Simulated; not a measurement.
# Na5ReO6, r2SCAN: a self-consistent calculation at fixed positions

Program: an electronic-structure code (development build), plane waves with its own PAW datasets. The cell is strained, with displaced atoms. It was generated, and needn't be a real material.

## Input

Lengths are in Å, energies in eV and positions fractional. Keys for the starting density, mixing and convergence are left out.

```yaml
crystal:
  lattice:
    - [2.699931, 4.361383, 0.107202]
    - [2.578618, -4.282359, -0.040759]
    - [1.804657, -0.060773, -5.123013]
  atoms:
    - { symbol: Na, position: [0.669522, 0.338373, 0.998227] }
    - { symbol: Na, position: [0.327504, 0.669366, 0.999095] }
    - { symbol: Na, position: [0.823993, 0.177655, 0.506434] }
    - { symbol: Na, position: [0.177134, 0.824994, 0.510763] }
    - { symbol: Na, position: [0.499117, 0.489604, 0.502025] }
    - { symbol: Re, position: [0.984938, 0.999762, 0.001984] }
    - { symbol: O, position: [0.657914, 0.935679, 0.214667] }
    - { symbol: O, position: [0.06312, 0.337853, 0.783444] }
    - { symbol: O, position: [0.352307, 0.066718, 0.788305] }
    - { symbol: O, position: [0.913376, 0.652592, 0.217449] }
    - { symbol: O, position: [0.794332, 0.79517, 0.800644] }
    - { symbol: O, position: [0.208762, 0.20615, 0.195053] }
kpoints:
  mp_grid: { grid: [4, 4, 4], shift: [0.0, 0.5, 0.0] }
magnetization:
  spin_polarized: false
scf:
  occupations: { method: fermi_dirac }
  lower_state_search: "off"
hamiltonian:
  pseudopotentials: { kind: paw }
  xc: r2scan
basis:
  ecutwfc: 500
```

## Result

- Free energy: -21738.9087 eV per cell, -1811.5757 eV per atom (its zero depends on the PAW datasets)
- Energy extrapolated to zero smearing: -21738.9087 eV per cell
- Valence electrons: 96
- k-points at the start of the run: 32
- Spin: not polarised

Electrons near each atom are the smooth valence density's integral over a sphere (radii in Å: Na 1.40, Re 1.40, O 0.95). The spheres may overlap, only waves up to 11 Å⁻¹ are summed, and the values aren't ionic charges.

| Atom | Electrons |
|---|---|
| Na 1 | 9.10 |
| Na 2 | 9.04 |
| Na 3 | 8.74 |
| Na 4 | 8.69 |
| Na 5 | 8.78 |
| Re 6 | 16.77 |
| O 7 | 5.96 |
| O 8 | 6.02 |
| O 9 | 5.88 |
| O 10 | 5.98 |
| O 11 | 5.97 |
| O 12 | 5.93 |

Long-wave Fourier components of the smooth valence density, as the integral over the cell of the density times exp(-iG·r), in electrons:

| h k l | d, Å | Re | Im |
|---|---|---|---|
| 0 0 1 | 5.143 | 12.3 | 0.99 |
| 1 0 0 | 4.400 | 8.76 | 1.70 |
| 1 -1 0 | 4.319 | 8.52 | 0.04 |
| 0 1 0 | 4.255 | 8.99 | -0.66 |
| 1 0 1 | 3.892 | 8.61 | 1.05 |
| 0 1 1 | 3.877 | 8.04 | 0.91 |
| 1 -1 -1 | 3.364 | 5.43 | 2.12 |
| 1 -1 1 | 3.254 | 5.17 | -0.23 |
| 1 0 -1 | 2.976 | 0.21 | 0.51 |
| 0 1 -1 | 2.893 | 0.71 | 0.08 |
| 1 1 1 | 2.600 | -0.81 | 1.08 |
| 0 0 2 | 2.572 | 16.4 | -1.46 |
| 0 1 2 | 2.553 | -5.07 | -0.85 |
| 2 -1 0 | 2.537 | -0.29 | 2.75 |

This state isn't known to be the ground state.
